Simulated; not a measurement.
# SeP2Gd2, PBE: a self-consistent calculation at fixed positions

Program: an electronic-structure code (development build), plane waves with its own PAW datasets. The cell is a known structure type with other elements put in, then strained and with its atoms displaced. It was generated, and needn't be a real material.

## Input

Lengths are in Å, energies in eV and positions fractional. Keys for the starting density, mixing and convergence are left out.

```yaml
crystal:
  lattice:
    - [4.095485, 0.068407, -0.067498]
    - [-1.988501, 3.499233, -0.010421]
    - [-0.11945, -0.090259, 7.177206]
  atoms:
    - { symbol: Se, position: [0.995325, 0.998907, 0.985248] }
    - { symbol: P, position: [0.354462, 0.685545, 0.631169] }
    - { symbol: P, position: [0.666177, 0.322489, 0.369051] }
    - { symbol: Gd, position: [0.336279, 0.665645, 0.281521], spin: 7, spin_axis: [1.0, 0.0, 0.0] }
    - { symbol: Gd, position: [0.650928, 0.315504, 0.708421], spin: 7, spin_axis: [-0.5, 0.86602, 0.0] }
kpoints:
  mp_grid: { grid: [5, 5, 3], shift: [0.0, 0.5, 0.5] }
magnetization:
  noncollinear: true
  spin_orbit: false
scf:
  occupations: { method: gaussian, width: 0.026 }
hamiltonian:
  pseudopotentials: { kind: paw }
  xc: pbe
basis:
  ecutwfc: 420
```

## Result

- Free energy: -25646.6088 eV per cell, -5129.3218 eV per atom (its zero depends on the PAW datasets)
- Energy extrapolated to zero smearing: -25646.6082 eV per cell
- Valence electrons: 62
- k-points at the start of the run: 38
- Spin: spinor wavefunctions
- Total spin moment of the cell: about (5.6, 12.5, 0.0) μB

Electrons near each atom are the smooth valence density's integral over a sphere (radii in Å: Se 1.40, P 1.39, Gd 1.40). The spheres may overlap, only waves up to 11 Å⁻¹ are summed, and the values aren't ionic charges. The spin moments are the program's own, under a smooth weight round each atom that overlaps its neighbours', so an atom can show some of a neighbour's spin and they needn't add up to the total.

| Atom | Electrons | Spin moment (x, y, z), μB |
|---|---|---|
| Se 1 | 14.99 | -0.01, -0.01, 0.00 |
| P 2 | 5.10 | 0.03, 0.06, 0.00 |
| P 3 | 5.07 | 0.02, 0.05, 0.00 |
| Gd 4 | 16.21 | 2.66, 6.00, 0.00 |
| Gd 5 | 16.33 | 2.67, 5.96, 0.00 |

Long-wave Fourier components of the smooth valence density, as its integral over the cell times exp(-iG·r), in electrons:

| h k l | d, Å | Re | Im |
|---|---|---|---|
| 0 0 1 | 7.173 | 1.73 | 1.16 |
| 1 0 0 | 3.592 | -3.97 | 0.04 |
| 0 0 2 | 3.586 | -9.86 | 0.89 |
| 0 1 0 | 3.531 | -0.79 | -0.53 |
| 1 -1 0 | 3.491 | -2.26 | 0.56 |
| 1 0 -1 | 3.266 | 31.6 | -0.47 |
| 0 1 -1 | 3.199 | -1.51 | -1.54 |
| 1 0 1 | 3.161 | 0.34 | 0.02 |
| 1 -1 -1 | 3.159 | -0.69 | -0.13 |
| 0 1 1 | 3.138 | 30.6 | 3.08 |
| 1 -1 1 | 3.120 | 30.7 | 1.59 |
| 1 0 -2 | 2.591 | 14.1 | -1.74 |
| 0 1 -2 | 2.547 | 21.8 | -1.72 |
| 1 -1 -2 | 2.522 | 22.2 | -2.68 |

A later search on this cell and these settings reached a state 3.4 meV per atom lower, so the state above isn't the ground state.
